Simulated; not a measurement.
# ZnAgCs2Br6, PBE with spin-orbit coupling: a self-consistent calculation at fixed positions

Program: an electronic-structure code (development build), plane waves with its own PAW datasets. The cell is a known structure type with other elements put in, at an estimated volume. It was generated, and needn't be a real material.

## Input

Lengths are in Å, energies in eV and positions fractional. Keys for the starting density, mixing and convergence are left out.

```yaml
crystal:
  lattice:
    - [0.0, 5.581291, 5.581291]
    - [5.581291, 0.0, 5.581291]
    - [5.581291, 5.581291, 0.0]
  atoms:
    - { symbol: Zn, position: [0.0, 0.0, 0.0] }
    - { symbol: Ag, position: [0.5, 0.5, 0.5] }
    - { symbol: Cs, position: [0.25, 0.25, 0.25] }
    - { symbol: Cs, position: [0.75, 0.75, 0.75] }
    - { symbol: Br, position: [0.25055, 0.74945, 0.25055] }
    - { symbol: Br, position: [0.25055, 0.74945, 0.74945] }
    - { symbol: Br, position: [0.74945, 0.25055, 0.74945] }
    - { symbol: Br, position: [0.74945, 0.25055, 0.25055] }
    - { symbol: Br, position: [0.25055, 0.25055, 0.74945] }
    - { symbol: Br, position: [0.74945, 0.74945, 0.25055] }
kpoints:
  mp_grid: { grid: [3, 3, 3], shift: [0.0, 0.0, 0.0] }
magnetization:
  noncollinear: true
  spin_orbit: true
scf:
  occupations: { method: fermi_dirac, width: 0.039 }
hamiltonian:
  pseudopotentials: { kind: paw_fr }
  xc: pbe
basis:
  ecutwfc: 420
```

## Result

- Free energy: -38973.4709 eV per cell, -3897.3471 eV per atom (its zero depends on the PAW datasets)
- Energy extrapolated to zero smearing: -38973.4549 eV per cell
- Valence electrons: 91
- k-points at the start of the run: 4
- Spin: spinor wavefunctions, with every site's spin moment under 0.01 μB

Electrons near each atom are the smooth valence density's integral over a sphere (radii in Å: Zn 1.40, Ag 1.40, Cs 1.40, Br 1.40). The spheres may overlap, only waves up to 11 Å⁻¹ are summed, and the values aren't ionic charges.

| Atom | Electrons |
|---|---|
| Zn 1 | 10.75 |
| Ag 2 | 17.83 |
| Cs 3 | 6.68 |
| Cs 4 | 6.68 |
| Br 5 | 6.01 |
| Br 6 | 6.01 |
| Br 7 | 6.01 |
| Br 8 | 6.01 |
| Br 9 | 6.01 |
| Br 10 | 6.01 |

Long-wave Fourier components of the smooth valence density, as its integral over the cell times exp(-iG·r), in electrons:

| h k l | d, Å | Re | Im |
|---|---|---|---|
| 0 0 1 | 6.445 | -6.45 | 0.00 |
| 0 1 0 | 6.445 | -6.45 | 0.00 |
| 1 0 0 | 6.445 | -6.45 | 0.00 |
| 1 1 1 | 6.445 | -6.45 | 0.00 |
| 0 1 1 | 5.581 | 25.4 | 0.00 |
| 1 0 1 | 5.581 | 25.4 | 0.00 |
| 1 1 0 | 5.581 | 25.4 | 0.00 |
| 1 2 1 | 3.947 | 24.7 | 0.00 |
| 2 1 1 | 3.947 | 24.7 | 0.00 |
| 0 1 -1 | 3.947 | 24.7 | 0.00 |
| 1 0 -1 | 3.947 | 24.7 | 0.00 |
| 1 1 2 | 3.947 | 24.7 | 0.00 |
| 1 -1 0 | 3.947 | 24.7 | 0.00 |
| 0 1 2 | 3.366 | -4.73 | 0.00 |

This state isn't known to be the ground state.
